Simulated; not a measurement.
# Au2Ba2S8B2, r2SCAN: a self-consistent calculation at fixed positions

Program: an electronic-structure code (development build), plane waves with its own PAW datasets. The cell is a known structure type with other elements put in, at an estimated volume, with no exact symmetry. It was generated, and needn't be a real material.

## Input

Lengths are in Å, energies in eV and positions fractional. Keys for the starting density, mixing and convergence are left out.

```yaml
crystal:
  lattice:
    - [-0.0084331, 6.07731851, 0.06804528]
    - [7.52845015, -3.04877786, 0.10729507]
    - [1.38689958, -0.08272471, -7.08572521]
  atoms:
    - { symbol: Au, position: [0.4422, 0.910037, 0.245914] }
    - { symbol: Au, position: [0.559478, 0.10041, 0.763626] }
    - { symbol: Ba, position: [0.819124, 0.634314, 0.703732] }
    - { symbol: Ba, position: [0.187815, 0.373862, 0.312244] }
    - { symbol: S, position: [0.33563, 0.679095, 0.550899] }
    - { symbol: S, position: [0.658452, 0.317998, 0.46348] }
    - { symbol: S, position: [0.982624, 0.930638, 0.32611] }
    - { symbol: S, position: [0.023834, 0.074329, 0.678333] }
    - { symbol: S, position: [0.59947, 0.71261, 0.057812] }
    - { symbol: S, position: [0.886554, 0.270896, 0.939672] }
    - { symbol: S, position: [0.406475, 0.283433, 0.938998] }
    - { symbol: S, position: [0.124372, 0.732753, 0.069893] }
    - { symbol: B, position: [0.884123, 0.791633, 0.154162] }
    - { symbol: B, position: [0.104657, 0.190628, 0.858232] }
kpoints:
  mp_grid: { grid: [3, 3, 3], shift: [0.0, 0.5, 0.0] }
magnetization:
  spin_polarized: false
scf:
  occupations: { method: fermi_dirac, width: 0.0131 }
  lower_state_search: "off"
hamiltonian:
  pseudopotentials: { kind: paw }
  xc: r2scan
basis:
  ecutwfc: 500
```

## Result

- Free energy: -45823.3800 eV per cell, -3273.0986 eV per atom (its zero depends on the PAW datasets)
- Energy extrapolated to zero smearing: -45823.3780 eV per cell
- Valence electrons: 112
- k-points at the start of the run: 14
- Spin: not polarised

Electrons near each atom are the smooth valence density's integral over a sphere (radii in Å: Au 1.40, Ba 1.40, S 1.32, B 1.15). The spheres may overlap, only waves up to 11 Å⁻¹ are summed, and the values aren't ionic charges.

| Atom | Electrons |
|---|---|
| Au 1 | 17.64 |
| Au 2 | 17.69 |
| Ba 3 | 7.34 |
| Ba 4 | 7.34 |
| S 5 | 5.19 |
| S 6 | 5.21 |
| S 7 | 5.46 |
| S 8 | 5.56 |
| S 9 | 5.49 |
| S 10 | 5.49 |
| S 11 | 5.45 |
| S 12 | 5.48 |
| B 13 | 3.42 |
| B 14 | 3.49 |

Long-wave Fourier components of the smooth valence density, as its integral over the cell times exp(-iG·r), in electrons:

| h k l | d, Å | Re | Im |
|---|---|---|---|
| 0 1 0 | 7.411 | 20.7 | -0.75 |
| 0 0 1 | 7.109 | 3.94 | 0.43 |
| 0 1 1 | 5.643 | 23.4 | -0.83 |
| 1 0 0 | 5.625 | -17.8 | -0.22 |
| 1 -1 0 | 5.619 | -18.8 | -1.06 |
| 0 1 -1 | 4.736 | -17.2 | 0.34 |
| 1 -1 -1 | 4.607 | -11.2 | -0.92 |
| 1 0 1 | 4.511 | -17.8 | 1.07 |
| 1 0 -1 | 4.318 | 14.6 | 0.80 |
| 1 -1 1 | 4.233 | 10.1 | -0.10 |
| 1 1 0 | 3.836 | -11.3 | 0.71 |
| 1 -2 0 | 3.831 | -16.7 | -1.42 |
| 0 2 0 | 3.706 | -6.84 | -1.16 |
| 1 -2 -1 | 3.604 | -17.3 | -2.11 |

This state isn't known to be the ground state.
